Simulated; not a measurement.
# Co4Ag2Nd2, PBE: a self-consistent calculation at fixed positions

Program: an electronic-structure code (development build), plane waves with its own PAW datasets. The cell is a known structure type with other elements put in, then strained and with its atoms displaced. It was generated, and needn't be a real material.

## Input

Lengths are in Å, energies in eV and positions fractional. Keys for the starting density, mixing and convergence are left out.

```yaml
crystal:
  lattice:
    - [3.634037, -0.077626, 0.007325]
    - [-0.078391, 3.644417, 0.022358]
    - [0.019172, 0.05795, 9.585434]
  atoms:
    - { symbol: Co, position: [0.260937, 0.253644, 0.175333] }
    - { symbol: Co, position: [0.760525, 0.770071, 0.822235] }
    - { symbol: Ag, position: [0.231313, 0.780699, 0.988703] }
    - { symbol: Ag, position: [0.742617, 0.2141, 0.001346] }
    - { symbol: Nd, position: [0.260755, 0.268871, 0.731309] }
    - { symbol: Nd, position: [0.747844, 0.733627, 0.264817] }
    - { symbol: Co, position: [0.227837, 0.748258, 0.494296] }
    - { symbol: Co, position: [0.741345, 0.229886, 0.509942] }
kpoints:
  mp_grid: { grid: [5, 5, 2], shift: [0.0, 0.0, 0.0] }
magnetization:
  spin_polarized: false
scf:
  occupations: { method: fermi_dirac }
  lower_state_search: "off"
hamiltonian:
  pseudopotentials: { kind: paw }
  xc: pbe
basis:
  ecutwfc: 420
```

## Result

- Free energy: -50340.7978 eV per cell, -6292.5997 eV per atom (its zero depends on the PAW datasets)
- Energy extrapolated to zero smearing: -50340.3065 eV per cell
- Valence electrons: 134
- k-points at the start of the run: 26
- Spin: not polarised

Electrons near each atom are the smooth valence density's integral over a sphere (radii in Å: Co 1.39, Ag 1.40, Nd 1.40). The spheres may overlap, only waves up to 11 Å⁻¹ are summed, and the values aren't ionic charges.

| Atom | Electrons |
|---|---|
| Co 1 | 16.97 |
| Co 2 | 17.07 |
| Ag 3 | 18.75 |
| Ag 4 | 18.73 |
| Nd 5 | 11.82 |
| Nd 6 | 11.79 |
| Co 7 | 16.50 |
| Co 8 | 16.51 |

Long-wave Fourier components of the smooth valence density, as its integral over the cell times exp(-iG·r), in electrons:

| h k l | d, Å | Re | Im |
|---|---|---|---|
| 0 0 1 | 9.585 | 15.3 | 1.65 |
| 0 0 2 | 4.792 | 23.8 | 0.44 |
| 0 1 0 | 3.642 | 7.13 | 0.10 |
| 1 0 0 | 3.631 | 1.47 | 0.21 |
| 0 1 1 | 3.418 | -3.73 | 1.86 |
| 1 0 1 | 3.401 | -9.29 | 1.26 |
| 1 0 -1 | 3.391 | 9.06 | -1.21 |
| 0 1 -1 | 3.390 | 13.7 | -2.07 |
| 0 0 3 | 3.195 | -20.9 | 3.06 |
| 0 1 2 | 2.917 | -19.6 | 1.42 |
| 1 0 2 | 2.901 | -15.6 | 1.70 |
| 1 0 -2 | 2.888 | 20.3 | -1.99 |
| 0 1 -2 | 2.882 | 33.5 | -1.79 |
| 1 -1 0 | 2.628 | -10.9 | -2.14 |

This state isn't known to be the ground state.
